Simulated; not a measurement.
# Cl19Sb4, a composed functional: a self-consistent calculation at fixed positions

Program: an electronic-structure code (development build), plane waves with its own PAW datasets. The cell is a crystal's, with a point defect. It was generated, and needn't be a real material. It carries a charge of +1 e.

## Input

Lengths are in Å, energies in eV and positions fractional. Keys for the starting density, mixing and convergence are left out.

```yaml
crystal:
  lattice:
    - [3.853954, 6.395865, -8.202359]
    - [-3.710829, 6.364447, 0.041474]
    - [3.59659, 6.349707, 8.044651]
  atoms:
    - { symbol: Cl, position: [0.398602, 0.305055, 0.958056] }
    - { symbol: Cl, position: [0.902864, 0.347253, 0.433139] }
    - { symbol: Cl, position: [0.834901, 0.673398, 0.858845] }
    - { symbol: Cl, position: [0.179262, 0.339817, 0.142857] }
    - { symbol: Cl, position: [0.700377, 0.328786, 0.655088] }
    - { symbol: Cl, position: [0.073353, 0.672758, 0.578133] }
    - { symbol: Cl, position: [0.615141, 0.688568, 0.065442] }
    - { symbol: Sb, position: [0.051752, 0.31391, 0.293104] }
    - { symbol: Sb, position: [0.543398, 0.336164, 0.786133] }
    - { symbol: Sb, position: [0.46557, 0.675821, 0.192779] }
    - { symbol: Sb, position: [0.974469, 0.651954, 0.711757] }
    - { symbol: Cl, position: [0.454576, 0.14248, 0.724507] }
    - { symbol: Cl, position: [0.943166, 0.138074, 0.216634] }
    - { symbol: Cl, position: [0.01073, 0.2996, 0.802735] }
    - { symbol: Cl, position: [0.543734, 0.328647, 0.287444] }
    - { symbol: Cl, position: [0.203033, 0.141096, 0.464618] }
    - { symbol: Cl, position: [0.727713, 0.202844, 0.941472] }
    - { symbol: Cl, position: [0.047268, 0.838098, 0.804511] }
    - { symbol: Cl, position: [0.565772, 0.807979, 0.306685] }
    - { symbol: Cl, position: [0.464665, 0.658103, 0.703578] }
    - { symbol: Cl, position: [0.94008, 0.635676, 0.19784] }
    - { symbol: Cl, position: [0.263575, 0.807414, 0.040111] }
    - { symbol: Cl, position: [0.79732, 0.86159, 0.533044] }
kpoints:
  mp_grid: { grid: [2, 3, 2], shift: [0.5, 0.0, 0.5] }
magnetization:
  spin_polarized: false
scf:
  occupations: { method: methfessel_paxton, width: 0.0496 }
  lower_state_search: "off"
hamiltonian:
  pseudopotentials: { kind: paw }
  xc: { exchange: pbe, correlation: vwn5 }
total_charge: 1
basis:
  ecutwfc: 420
```

## Result

- Free energy: -47039.8028 eV per cell, -2045.2088 eV per atom (its zero depends on the PAW datasets)
- Energy extrapolated to zero smearing: -47039.8046 eV per cell
- Valence electrons: 192
- k-points at the start of the run: 6
- Spin: not polarised

Electrons near each atom are the smooth valence density's integral over a sphere (radii in Å: Cl 1.28, Sb 1.40). The spheres may overlap, only waves up to 11 Å⁻¹ are summed, and the values aren't ionic charges.

| Atom | Electrons |
|---|---|
| Cl 1 | 6.16 |
| Cl 2 | 6.26 |
| Cl 3 | 6.24 |
| Cl 4 | 6.28 |
| Cl 5 | 6.25 |
| Cl 6 | 6.70 |
| Cl 7 | 6.24 |
| Sb 8 | 13.79 |
| Sb 9 | 13.60 |
| Sb 10 | 13.29 |
| Sb 11 | 13.96 |
| Cl 12 | 6.27 |
| Cl 13 | 6.22 |
| Cl 14 | 6.22 |
| Cl 15 | 6.21 |
| Cl 16 | 6.40 |
| Cl 17 | 6.28 |
| Cl 18 | 6.28 |
| Cl 19 | 6.20 |
| Cl 20 | 6.41 |
| Cl 21 | 6.40 |
| Cl 22 | 6.10 |
| Cl 23 | 6.26 |

Long-wave Fourier components of the smooth valence density, as the integral over the cell of the density times exp(-iG·r), in electrons:

| h k l | d, Å | Re | Im |
|---|---|---|---|
| 1 0 0 | 10.231 | 7.81 | 9.56 |
| 0 0 1 | 9.931 | 6.93 | 6.38 |
| 1 0 -1 | 8.120 | -6.48 | -3.92 |
| 0 1 1 | 6.736 | -7.67 | 1.49 |
| 1 1 0 | 6.681 | -4.44 | -4.03 |
| 1 0 1 | 6.426 | -31.8 | -4.61 |
| 0 1 0 | 6.414 | -31.6 | -6.28 |
| 1 1 1 | 6.369 | -33.3 | 9.68 |
| 2 0 0 | 5.116 | 54.7 | -5.15 |
| 1 -1 -1 | 5.095 | -50.7 | 10.8 |
| 2 0 -1 | 5.044 | 2.06 | 2.10 |
| 2 1 0 | 5.025 | -42.7 | 6.26 |
| 0 1 2 | 4.997 | 54.5 | 11.7 |
| 1 1 -1 | 4.974 | 52.3 | -5.93 |

This state isn't known to be the ground state.
